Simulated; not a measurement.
# Ta3TeGa, BLYP: a self-consistent calculation at fixed positions

Program: an electronic-structure code (development build), plane waves with its own PAW datasets. The system is an isolated atom, molecule or cluster in a periodic box.

## Input

Lengths are in Å, energies in eV and positions fractional. Keys for the starting density, mixing and convergence are left out.

```yaml
crystal:
  lattice:
    - [14.529082, 0.0, 0.0]
    - [0.0, 14.529082, 0.0]
    - [0.0, 0.0, 14.529082]
  atoms:
    - { symbol: Ta, position: [0.473345159, 0.313162456, 0.473345159] }
    - { symbol: Te, position: [0.5, 0.5, 0.5] }
    - { symbol: Ta, position: [0.686837544, 0.526654841, 0.473345159] }
    - { symbol: Ta, position: [0.473345159, 0.526654841, 0.686837544] }
    - { symbol: Ga, position: [0.403942518, 0.596057482, 0.403942518] }
kpoints:
  mp_grid: { grid: [1, 1, 1], shift: [0.0, 0.0, 0.0] }
magnetization:
  spin_polarized: false
scf:
  occupations: { method: fermi_dirac }
  lower_state_search: "off"
hamiltonian:
  pseudopotentials: { kind: paw }
  xc: blyp
basis:
  ecutwfc: 420
```

## Result

- Free energy: -40638.7130 eV per cell, -8127.7426 eV per atom (its zero depends on the PAW datasets)
- Energy extrapolated to zero smearing: -40638.2504 eV per cell
- Valence electrons: 68
- k-points at the start of the run: 1
- Spin: not polarised

Electrons near each atom are the smooth valence density's integral over a sphere (radii in Å: Ta 1.40, Te 1.40, Ga 1.40). The spheres may overlap, only waves up to 11 Å⁻¹ are summed, and the values aren't ionic charges.

| Atom | Electrons |
|---|---|
| Ta 1 | 10.75 |
| Te 2 | 14.37 |
| Ta 3 | 10.75 |
| Ta 4 | 10.75 |
| Ga 5 | 11.77 |

Long-wave Fourier components of the smooth valence density, as its integral over the cell times exp(-iG·r), in electrons:

| h k l | d, Å | Re | Im |
|---|---|---|---|
| 0 0 1 | 14.529 | -55.6 | 0.21 |
| 0 1 0 | 14.529 | -55.6 | -0.21 |
| 1 0 0 | 14.529 | -55.6 | 0.21 |
| 0 1 1 | 10.274 | 45.2 | 0.00 |
| 0 1 -1 | 10.274 | 43.9 | 4.84 |
| 1 0 1 | 10.274 | 43.9 | -4.84 |
| 1 0 -1 | 10.274 | 45.2 | 0.00 |
| 1 1 0 | 10.274 | 45.2 | 0.00 |
| 1 -1 0 | 10.274 | 43.9 | -4.84 |
| 1 1 1 | 8.388 | -34.6 | 2.91 |
| 1 1 -1 | 8.388 | -34.6 | -2.91 |
| 1 -1 1 | 8.388 | -35.3 | 14.1 |
| 1 -1 -1 | 8.388 | -34.6 | 2.91 |
| 0 0 2 | 7.264 | 31.9 | 10.4 |

This state isn't known to be the ground state.
